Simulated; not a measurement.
# CoNd2O4, PBE: a self-consistent calculation at fixed positions

Program: an electronic-structure code (development build), plane waves with its own PAW datasets. The cell is a known structure type with other elements put in, at an estimated volume. It was generated, and needn't be a real material.

## Input

Lengths are in Å, energies in eV and positions fractional. Keys for the starting density, mixing and convergence are left out.

```yaml
crystal:
  lattice:
    - [0.0, 3.910499, 0.0]
    - [3.910499, 0.0, 0.0]
    - [1.955249, 1.955249, -6.032279]
  atoms:
    - { symbol: Co, position: [0.0, 0.0, 0.0], spin: 3.0 }
    - { symbol: Nd, position: [0.3513, 0.3513, 0.2974], spin: -3.0 }
    - { symbol: Nd, position: [0.6487, 0.6487, 0.7026], spin: -3.0 }
    - { symbol: O, position: [0.5, 0.0, 0.0] }
    - { symbol: O, position: [0.0, 0.5, 0.0] }
    - { symbol: O, position: [0.75, 0.25, 0.5] }
    - { symbol: O, position: [0.25, 0.75, 0.5] }
kpoints:
  mp_grid: { grid: [5, 5, 3], shift: [0.0, 0.0, 0.5] }
magnetization:
  spin_polarized: true
scf:
  occupations: { method: fermi_dirac }
hamiltonian:
  pseudopotentials: { kind: paw }
  xc: pbe
basis:
  ecutwfc: 420
```

## Result

- Free energy: -22066.0612 eV per cell, -3152.2945 eV per atom (its zero depends on the PAW datasets)
- Energy extrapolated to zero smearing: -22065.9492 eV per cell
- Valence electrons: 69
- k-points at the start of the run: 24
- Spin: collinear
- Total spin moment of the cell: about -4.0 μB

Electrons near each atom are the smooth valence density's integral over a sphere (radii in Å: Co 1.39, Nd 1.40, O 0.95). The spheres may overlap, only waves up to 11 Å⁻¹ are summed, and the values aren't ionic charges. The spin moments are the program's own, from other spheres that don't overlap.

| Atom | Electrons | Spin moment, μB |
|---|---|---|
| Co 1 | 17.02 | 1.56 |
| Nd 2 | 11.63 | -2.78 |
| Nd 3 | 11.63 | -2.78 |
| O 4 | 5.66 | 0.11 |
| O 5 | 5.66 | 0.11 |
| O 6 | 5.72 | 0.05 |
| O 7 | 5.72 | 0.05 |

Long-wave Fourier components of the smooth valence density, as its integral over the cell times exp(-iG·r), in electrons:

| h k l | d, Å | Re | Im |
|---|---|---|---|
| 0 0 1 | 6.032 | 8.84 | 0.00 |
| 0 1 0 | 3.720 | 3.89 | 0.00 |
| 0 1 1 | 3.720 | 3.89 | 0.00 |
| 1 0 0 | 3.720 | 3.89 | 0.00 |
| 1 0 1 | 3.720 | 3.89 | 0.00 |
| 0 0 2 | 3.016 | 19.6 | 0.00 |
| 0 1 2 | 2.804 | 23.4 | 0.00 |
| 0 1 -1 | 2.804 | 23.4 | 0.00 |
| 1 0 2 | 2.804 | 23.4 | 0.00 |
| 1 0 -1 | 2.804 | 23.4 | 0.00 |
| 1 -1 0 | 2.765 | 6.71 | 0.00 |
| 1 1 1 | 2.765 | 6.71 | 0.00 |
| 1 -1 1 | 2.514 | 8.50 | 0.00 |
| 1 -1 -1 | 2.514 | 8.50 | 0.00 |

This state isn't known to be the ground state. An open f shell has many self-consistent states, and a run often ends in a higher one.
